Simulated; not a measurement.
# Cm2Cl6, PBE: a self-consistent calculation at fixed positions

Program: an electronic-structure code (development build), plane waves with its own PAW datasets. The cell is strained, with displaced atoms. It was generated, and needn't be a real material.

## Input

Lengths are in Å, energies in eV and positions fractional. Keys for the starting density, mixing and convergence are left out.

```yaml
crystal:
  lattice:
    - [3.67595, 6.563816, -0.005045]
    - [-3.640877, 6.543566, -0.016464]
    - [0.00648, -0.007048, 4.183303]
  atoms:
    - { symbol: Cm, position: [0.326467, 0.306827, 0.300493] }
    - { symbol: Cm, position: [0.646401, 0.692447, 0.790608] }
    - { symbol: Cl, position: [0.395172, 0.927439, 0.314192] }
    - { symbol: Cl, position: [0.136147, 0.279664, 0.693428] }
    - { symbol: Cl, position: [0.713393, 0.388037, 0.289406] }
    - { symbol: Cl, position: [0.641212, 0.051944, 0.727979] }
    - { symbol: Cl, position: [0.922748, 0.60587, 0.1515] }
    - { symbol: Cl, position: [0.310016, 0.58898, 0.771332] }
kpoints:
  mp_grid: { grid: [3, 3, 4], shift: [0.0, 0.5, 0.0] }
magnetization:
  spin_polarized: false
scf:
  occupations: { method: fermi_dirac }
  lower_state_search: "off"
hamiltonian:
  pseudopotentials: { kind: paw }
  xc: pbe
basis:
  ecutwfc: 420
```

## Result

- Free energy: -38869.6355 eV per cell, -4858.7044 eV per atom (its zero depends on the PAW datasets)
- Energy extrapolated to zero smearing: -38868.9255 eV per cell
- Valence electrons: 78
- k-points at the start of the run: 19
- Spin: not polarised

Electrons near each atom are the smooth valence density's integral over a sphere (radii in Å: Cm 1.40, Cl 1.28). The spheres may overlap, only waves up to 11 Å⁻¹ are summed, and the values aren't ionic charges.

| Atom | Electrons |
|---|---|
| Cm 1 | 15.61 |
| Cm 2 | 15.50 |
| Cl 3 | 6.33 |
| Cl 4 | 6.44 |
| Cl 5 | 6.21 |
| Cl 6 | 6.25 |
| Cl 7 | 6.39 |
| Cl 8 | 6.21 |

Long-wave Fourier components of the smooth valence density, as its integral over the cell times exp(-iG·r), in electrons:

| h k l | d, Å | Re | Im |
|---|---|---|---|
| 1 1 0 | 6.554 | -24.4 | -3.30 |
| 1 0 0 | 6.404 | -19.1 | -1.82 |
| 0 1 0 | 6.374 | -15.1 | -2.23 |
| 0 0 1 | 4.183 | -2.79 | 1.28 |
| 2 1 0 | 3.760 | 14.2 | 4.46 |
| 1 2 0 | 3.742 | 14.4 | 2.31 |
| 1 -1 0 | 3.658 | 12.5 | 3.17 |
| 1 1 -1 | 3.531 | -6.72 | -3.50 |
| 1 1 1 | 3.521 | 7.24 | -0.19 |
| 0 1 -1 | 3.504 | 12.4 | 7.39 |
| 1 0 1 | 3.504 | -7.98 | 4.36 |
| 1 0 -1 | 3.500 | 13.7 | 8.93 |
| 0 1 1 | 3.490 | -18.8 | 11.2 |
| 2 2 0 | 3.277 | -2.87 | 1.52 |

This state isn't known to be the ground state.
